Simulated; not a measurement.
# CrCaF6, r2SCAN +U: a self-consistent calculation at fixed positions

Program: an electronic-structure code (development build), plane waves with its own PAW datasets. The cell is strained, with displaced atoms. It was generated, and needn't be a real material.

## Input

Lengths are in Å, energies in eV and positions fractional. Keys for the starting density, mixing and convergence are left out.

```yaml
crystal:
  lattice:
    - [2.515508, 4.641597, -0.162539]
    - [-2.840964, 4.829499, -0.114236]
    - [0.065779, -3.298312, 4.911673]
  atoms:
    - { symbol: Cr, position: [0.006148, 0.987643, 0.99097], spin: 3.0 }
    - { symbol: Ca, position: [0.509415, 0.49347, 0.49791] }
    - { symbol: F, position: [0.219202, 0.62463, 0.776928] }
    - { symbol: F, position: [0.924887, 0.217225, 0.770019] }
    - { symbol: F, position: [0.637765, 0.921283, 0.775436] }
    - { symbol: F, position: [0.772169, 0.381877, 0.236525] }
    - { symbol: F, position: [0.072178, 0.790686, 0.23275] }
    - { symbol: F, position: [0.364027, 0.07985, 0.21998] }
kpoints:
  mp_grid: { grid: [4, 4, 4], shift: [0.0, 0.5, 0.0] }
magnetization:
  spin_polarized: true
scf:
  occupations: { method: fermi_dirac }
hamiltonian:
  pseudopotentials: { kind: paw }
  xc: r2scan
  hubbard:
    sites: [{ species: Cr, l: d, u_eff: 5.08 }]
    projectors: all-electron-ortho-atomic
basis:
  ecutwfc: 500
```

## Result

- Free energy: -10067.4376 eV per cell, -1258.4297 eV per atom (its zero depends on the PAW datasets)
- Energy extrapolated to zero smearing: -10067.4370 eV per cell
- Valence electrons: 66
- k-points at the start of the run: 32
- Spin: collinear
- Total spin moment of the cell: about 2.0 μB

Electrons near each atom are the smooth valence density's integral over a sphere (radii in Å: Cr 1.40, Ca 1.40, F 0.96). The spheres may overlap, only waves up to 11 Å⁻¹ are summed, and the values aren't ionic charges. The spin moments are the program's own, from other spheres that don't overlap.

| Atom | Electrons | Spin moment, μB |
|---|---|---|
| Cr 1 | 13.94 | 1.81 |
| Ca 2 | 8.40 | 0.00 |
| F 3 | 6.71 | -0.06 |
| F 4 | 6.71 | -0.01 |
| F 5 | 6.74 | -0.05 |
| F 6 | 6.69 | -0.06 |
| F 7 | 6.70 | -0.01 |
| F 8 | 6.73 | -0.05 |

Eigenvalues of the Hubbard occupation matrices (spin up; spin down):

- Cr 1 3d: 0.27 0.32 0.41 0.96 0.97; 0.08 0.10 0.13 0.23 0.27

Long-wave Fourier components of the smooth valence density, as its integral over the cell times exp(-iG·r), in electrons:

| h k l | d, Å | Re | Im |
|---|---|---|---|
| 0 0 1 | 4.812 | 9.15 | 0.42 |
| 1 1 -1 | 4.568 | 8.62 | 0.62 |
| 0 1 0 | 4.538 | 8.58 | 0.59 |
| 1 0 0 | 4.256 | 8.93 | 0.26 |
| 0 1 -1 | 4.018 | 20.4 | 0.59 |
| 1 0 -1 | 3.912 | 19.7 | -2.33 |
| 1 1 0 | 3.848 | 20.1 | 0.27 |
| 1 1 -2 | 2.953 | 12.8 | -1.65 |
| 0 1 1 | 2.869 | 13.0 | 1.64 |
| 1 2 -1 | 2.799 | -2.00 | 0.84 |
| 1 0 1 | 2.759 | 11.6 | -0.32 |
| 1 -1 0 | 2.673 | 0.64 | -1.98 |
| 2 1 -1 | 2.632 | -1.53 | -0.89 |
| 0 1 -2 | 2.487 | 0.77 | 0.44 |

This state isn't known to be the ground state.
